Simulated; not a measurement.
# TlCs2F6Bi, HSE06: a self-consistent calculation at fixed positions

Program: an electronic-structure code (development build), plane waves with its own PAW datasets. The cell matches entry 1525834 of the Crystallography Open Database, at 0.984 times its volume per atom.

## Input

Lengths are in Å, energies in eV and positions fractional. Keys for the starting density, mixing and convergence are left out.

```yaml
crystal:
  lattice:
    - [0.0, 4.837643, 4.837643]
    - [4.837643, 0.0, 4.837643]
    - [4.837643, 4.837643, 0.0]
  atoms:
    - { symbol: Tl, position: [0.5, 0.5, 0.5] }
    - { symbol: Cs, position: [0.25, 0.25, 0.25] }
    - { symbol: Cs, position: [0.75, 0.75, 0.75] }
    - { symbol: F, position: [0.77, 0.23, 0.23] }
    - { symbol: F, position: [0.23, 0.77, 0.23] }
    - { symbol: F, position: [0.23, 0.77, 0.77] }
    - { symbol: F, position: [0.77, 0.23, 0.77] }
    - { symbol: F, position: [0.23, 0.23, 0.77] }
    - { symbol: F, position: [0.77, 0.77, 0.23] }
    - { symbol: Bi, position: [0.0, 0.0, 0.0] }
kpoints:
  mp_grid: { grid: [2, 2, 2], shift: [0, 0, 0] }
magnetization:
  spin_polarized: false
scf:
  occupations: { method: gaussian, width: 0.0258 }
hamiltonian:
  pseudopotentials: { kind: paw }
  xc: hse06
basis:
  ecutwfc: 420
```

## Result

The hybrid ran on the mesh above. Its free energy and density were then corrected to a 3×3×3 mesh, by adding the change that a PBE run showed between the two meshes.

- Free energy: -40055.4647 eV per cell, -4005.5465 eV per atom (its zero depends on the PAW datasets)
- Valence electrons: 88
- k-points at the start of the run: 3
- Spin: not polarised

Electrons near each atom are the smooth valence density's integral over a sphere (radii in Å: Tl 1.40, Cs 1.40, F 0.96, Bi 1.40). The spheres may overlap, only waves up to 11 Å⁻¹ are summed, and the values aren't ionic charges.

| Atom | Electrons |
|---|---|
| Tl 1 | 11.17 |
| Cs 2 | 6.68 |
| Cs 3 | 6.68 |
| F 4 | 6.73 |
| F 5 | 6.73 |
| F 6 | 6.73 |
| F 7 | 6.73 |
| F 8 | 6.73 |
| F 9 | 6.73 |
| Bi 10 | 12.67 |

Long-wave Fourier components of the smooth valence density, as its integral over the cell times exp(-iG·r), in electrons:

| h k l | d, Å | Re | Im |
|---|---|---|---|
| 0 0 1 | 5.586 | 6.32 | 0.00 |
| 0 1 0 | 5.586 | 6.32 | 0.00 |
| 1 0 0 | 5.586 | 6.32 | 0.00 |
| 1 1 1 | 5.586 | 6.32 | 0.00 |
| 0 1 1 | 4.838 | 23.2 | 0.00 |
| 1 0 1 | 4.838 | 23.2 | 0.00 |
| 1 1 0 | 4.838 | 23.2 | 0.00 |
| 0 1 -1 | 3.421 | 13.2 | 0.00 |
| 1 0 -1 | 3.421 | 13.2 | 0.00 |
| 1 1 2 | 3.421 | 13.2 | 0.00 |
| 1 2 1 | 3.421 | 13.2 | 0.00 |
| 1 -1 0 | 3.421 | 13.2 | 0.00 |
| 2 1 1 | 3.421 | 13.2 | 0.00 |
| 0 1 2 | 2.917 | -0.43 | 0.00 |

This state isn't known to be the ground state.
